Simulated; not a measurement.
# F4Ca2Au, r2SCAN: a self-consistent calculation at fixed positions

Program: an electronic-structure code (development build), plane waves with its own PAW datasets. The cell is a known structure type with other elements put in, at an estimated volume. It was generated, and needn't be a real material.

## Input

Lengths are in Å, energies in eV and positions fractional. Keys for the starting density, mixing and convergence are left out.

```yaml
crystal:
  lattice:
    - [0.0, 4.128609, 0.0]
    - [4.128609, 0.0, 0.0]
    - [2.064305, 2.064305, -6.395244]
  atoms:
    - { symbol: F, position: [0.15, 0.15, 0.7] }
    - { symbol: F, position: [0.85, 0.85, 0.3] }
    - { symbol: Ca, position: [0.36, 0.36, 0.28] }
    - { symbol: Ca, position: [0.64, 0.64, 0.72] }
    - { symbol: F, position: [0.5, 0.0, 0.0] }
    - { symbol: F, position: [0.0, 0.5, 0.0] }
    - { symbol: Au, position: [0.0, 0.0, 0.0] }
kpoints:
  mp_grid: { grid: [5, 5, 3], shift: [0.5, 0.5, 0.5] }
magnetization:
  spin_polarized: false
scf:
  occupations: { method: fermi_dirac }
  lower_state_search: "off"
hamiltonian:
  pseudopotentials: { kind: paw }
  xc: r2scan
total_charge: 2
basis:
  ecutwfc: 500
```

## Result

- Free energy: -20066.2787 eV per cell, -2866.6112 eV per atom (its zero depends on the PAW datasets)
- Energy extrapolated to zero smearing: -20066.2398 eV per cell
- Valence electrons: 65
- k-points at the start of the run: 24
- Spin: not polarised

Electrons near each atom are the smooth valence density's integral over a sphere (radii in Å: F 0.96, Ca 1.40, Au 1.40). The spheres may overlap, only waves up to 11 Å⁻¹ are summed, and the values aren't ionic charges.

| Atom | Electrons |
|---|---|
| F 1 | 6.73 |
| F 2 | 6.73 |
| Ca 3 | 8.07 |
| Ca 4 | 8.07 |
| F 5 | 6.75 |
| F 6 | 6.75 |
| Au 7 | 18.44 |

Long-wave Fourier components of the smooth valence density, as its integral over the cell times exp(-iG·r), in electrons:

| h k l | d, Å | Re | Im |
|---|---|---|---|
| 0 0 1 | 6.395 | 23.0 | 0.00 |
| 0 1 0 | 3.929 | 12.8 | 0.00 |
| 0 1 1 | 3.929 | 12.8 | 0.00 |
| 1 0 0 | 3.929 | 12.8 | 0.00 |
| 1 0 1 | 3.929 | 12.8 | 0.00 |
| 0 0 2 | 3.198 | 3.65 | 0.00 |
| 0 1 -1 | 2.966 | 10.8 | 0.00 |
| 1 0 2 | 2.966 | 10.8 | 0.00 |
| 1 0 -1 | 2.966 | 10.8 | 0.00 |
| 0 1 2 | 2.966 | 10.8 | 0.00 |
| 1 1 1 | 2.919 | 22.3 | 0.00 |
| 1 -1 0 | 2.919 | 22.3 | 0.00 |
| 1 1 0 | 2.656 | -4.92 | 0.00 |
| 1 1 2 | 2.656 | -4.92 | 0.00 |

This state isn't known to be the ground state.
